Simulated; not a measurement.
# F7Bi2Rb, r2SCAN: a self-consistent calculation at fixed positions

Program: an electronic-structure code (development build), plane waves with its own PAW datasets. The system is an isolated atom, molecule or cluster in a periodic box.

## Input

Lengths are in Å, energies in eV and positions fractional. Keys for the starting density, mixing and convergence are left out.

```yaml
crystal:
  lattice:
    - [13.965807, 0.0, 0.0]
    - [0.0, 13.965807, 0.0]
    - [0.0, 0.0, 13.965807]
  atoms:
    - { symbol: F, position: [0.5, 0.5, 0.5] }
    - { symbol: Bi, position: [0.480590532, 0.392391164, 0.42892104] }
    - { symbol: F, position: [0.564077832, 0.321777514, 0.5] }
    - { symbol: F, position: [0.377693764, 0.355395709, 0.5] }
    - { symbol: F, position: [0.5834873, 0.42938662, 0.35784208] }
    - { symbol: F, position: [0.397103232, 0.463004815, 0.35784208] }
    - { symbol: F, position: [0.461181064, 0.284782329, 0.35784208] }
    - { symbol: Rb, position: [0.480590532, 0.69940653, 0.519582979] }
    - { symbol: F, position: [0.662986354, 0.616512325, 0.539165957] }
    - { symbol: Bi, position: [0.746473654, 0.545898675, 0.610244917] }
kpoints:
  mp_grid: { grid: [1, 1, 1], shift: [0.0, 0.0, 0.0] }
magnetization:
  spin_polarized: false
scf:
  occupations: { method: cold, width: 0.1991 }
  lower_state_search: "off"
hamiltonian:
  pseudopotentials: { kind: paw }
  xc: r2scan
basis:
  ecutwfc: 500
```

## Result

- Free energy: -33761.4906 eV per cell, -3376.1491 eV per atom (its zero depends on the PAW datasets)
- Energy extrapolated to zero smearing: -33761.4478 eV per cell
- Valence electrons: 88
- k-points at the start of the run: 1
- Spin: not polarised

Electrons near each atom are the smooth valence density's integral over a sphere (radii in Å: F 0.96, Bi 1.40, Rb 1.40). The spheres may overlap, only waves up to 11 Å⁻¹ are summed, and the values aren't ionic charges.

| Atom | Electrons |
|---|---|
| F 1 | 6.88 |
| Bi 2 | 15.12 |
| F 3 | 6.86 |
| F 4 | 6.86 |
| F 5 | 6.86 |
| F 6 | 6.86 |
| F 7 | 6.86 |
| Rb 8 | 7.43 |
| F 9 | 6.85 |
| Bi 10 | 13.07 |

Long-wave Fourier components of the smooth valence density, as its integral over the cell times exp(-iG·r), in electrons:

| h k l | d, Å | Re | Im |
|---|---|---|---|
| 0 0 1 | 13.966 | -73.0 | -10.9 |
| 0 1 0 | 13.966 | -61.9 | -16.1 |
| 1 0 0 | 13.966 | -63.3 | 13.0 |
| 0 1 1 | 9.875 | 33.5 | 17.9 |
| 0 1 -1 | 9.875 | 67.8 | 5.89 |
| 1 0 1 | 9.875 | 40.8 | 7.83 |
| 1 0 -1 | 9.875 | 66.2 | -28.5 |
| 1 1 0 | 9.875 | 30.6 | 6.06 |
| 1 -1 0 | 9.875 | 51.8 | -31.9 |
| 1 1 1 | 8.063 | -1.97 | -18.9 |
| 1 1 -1 | 8.063 | -49.6 | 10.7 |
| 1 -1 1 | 8.063 | -45.8 | 13.5 |
| 1 -1 -1 | 8.063 | -41.1 | 34.9 |
| 0 0 2 | 6.983 | 39.3 | 12.2 |

This state isn't known to be the ground state.
